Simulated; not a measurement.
# Na, PBEsol: a self-consistent calculation at fixed positions

Program: an electronic-structure code (development build), plane waves with its own PAW datasets. The cell matches entry 9008545 of the Crystallography Open Database, at 1.036 times its volume per atom.

## Input

Lengths are in Å, energies in eV and positions fractional. Keys for the starting density, mixing and convergence are left out.

```yaml
crystal:
  lattice:
    - [-2.171032, 2.171032, 2.171032]
    - [2.171032, -2.171032, 2.171032]
    - [2.171032, 2.171032, -2.171032]
  atoms:
    - { symbol: Na, position: [0.0, 0.0, 0.0] }
kpoints:
  mp_grid: { grid: [6, 6, 6], shift: [0.0, 0.0, 0.0] }
magnetization:
  spin_polarized: false
scf:
  occupations: { method: fermi_dirac }
  lower_state_search: "off"
hamiltonian:
  pseudopotentials: { kind: paw }
  xc: pbesol
basis:
  ecutwfc: 420
```

## Result

- Free energy: -1475.8473 eV per cell, -1475.8473 eV per atom (its zero depends on the PAW datasets)
- Energy extrapolated to zero smearing: -1475.8316 eV per cell
- Valence electrons: 9
- k-points at the start of the run: 16
- Spin: not polarised

Electrons near each atom are the smooth valence density's integral over a sphere (radii in Å: Na 1.40). The spheres may overlap, only waves up to 11 Å⁻¹ are summed, and the values aren't ionic charges.

| Atom | Electrons |
|---|---|
| Na 1 | 8.19 |

Long-wave Fourier components of the smooth valence density, as its integral over the cell times exp(-iG·r), in electrons:

| h k l | d, Å | Re | Im |
|---|---|---|---|
| 0 0 1 | 3.070 | 6.68 | 0.00 |
| 0 1 0 | 3.070 | 6.68 | 0.00 |
| 0 1 -1 | 3.070 | 6.68 | 0.00 |
| 1 0 0 | 3.070 | 6.68 | 0.00 |
| 1 0 -1 | 3.070 | 6.68 | 0.00 |
| 1 -1 0 | 3.070 | 6.68 | 0.00 |
| 1 1 -1 | 2.171 | 5.66 | 0.00 |
| 1 -1 1 | 2.171 | 5.66 | 0.00 |
| 1 -1 -1 | 2.171 | 5.66 | 0.00 |
| 0 1 1 | 1.773 | 4.82 | 0.00 |
| 0 1 -2 | 1.773 | 4.82 | 0.00 |
| 0 2 -1 | 1.773 | 4.82 | 0.00 |
| 1 0 1 | 1.773 | 4.82 | 0.00 |
| 1 0 -2 | 1.773 | 4.82 | 0.00 |

This state isn't known to be the ground state.
